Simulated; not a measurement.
# PtSb2, PBE0: a self-consistent calculation at fixed positions

Program: an electronic-structure code (development build), plane waves with its own PAW datasets. The cell is a crystal's, with a point defect. It was generated, and needn't be a real material.

## Input

Lengths are in Å, energies in eV and positions fractional. Keys for the starting density, mixing and convergence are left out.

```yaml
crystal:
  lattice:
    - [2.08977, 3.567625, -0.044882]
    - [-2.106334, 3.577188, -0.034588]
    - [-0.01364, -0.060791, 5.422712]
  atoms:
    - { symbol: Pt, position: [0.995961, 0.014937, 0.985522] }
    - { symbol: Sb, position: [0.348222, 0.302027, 0.263614] }
    - { symbol: Sb, position: [0.640311, 0.657548, 0.769243] }
kpoints:
  mp_grid: { grid: [3, 3, 2], shift: [0, 0, 0] }
magnetization:
  spin_polarized: false
scf:
  occupations: { method: gaussian, width: 0.0881 }
hamiltonian:
  pseudopotentials: { kind: paw }
  xc: pbe0
basis:
  ecutwfc: 420
```

## Result

The hybrid ran on the mesh above. Its free energy and density were then corrected to a 5×5×4 mesh, by adding the change that a PBE run showed between the two meshes.

- Free energy: -25499.0944 eV per cell, -8499.6981 eV per atom (its zero depends on the PAW datasets)
- Valence electrons: 48
- k-points at the start of the run: 10
- Spin: not polarised

Electrons near each atom are the smooth valence density's integral over a sphere (radii in Å: Pt 1.40, Sb 1.40). The spheres may overlap, only waves up to 11 Å⁻¹ are summed, and the values aren't ionic charges.

| Atom | Electrons |
|---|---|
| Pt 1 | 17.10 |
| Sb 2 | 12.91 |
| Sb 3 | 13.03 |

Long-wave Fourier components of the smooth valence density, as its integral over the cell times exp(-iG·r), in electrons:

| h k l | d, Å | Re | Im |
|---|---|---|---|
| 0 0 1 | 5.422 | 15.7 | 1.35 |
| 0 1 0 | 3.625 | 3.79 | -2.32 |
| 1 0 0 | 3.611 | 0.39 | -0.13 |
| 1 1 0 | 3.572 | 3.66 | -2.31 |
| 1 0 -1 | 3.027 | 24.6 | 1.21 |
| 0 1 -1 | 3.023 | 26.1 | 1.56 |
| 1 1 -1 | 3.014 | -4.63 | -5.96 |
| 0 1 1 | 3.004 | -5.12 | -0.43 |
| 1 0 1 | 2.984 | -3.33 | 2.20 |
| 1 1 1 | 2.953 | 26.0 | 1.11 |
| 0 0 2 | 2.711 | -6.19 | 5.10 |
| 1 0 -2 | 2.184 | 15.2 | 0.80 |
| 1 1 -2 | 2.183 | 12.2 | 0.13 |
| 0 1 -2 | 2.178 | 12.7 | -0.01 |

This state isn't known to be the ground state.
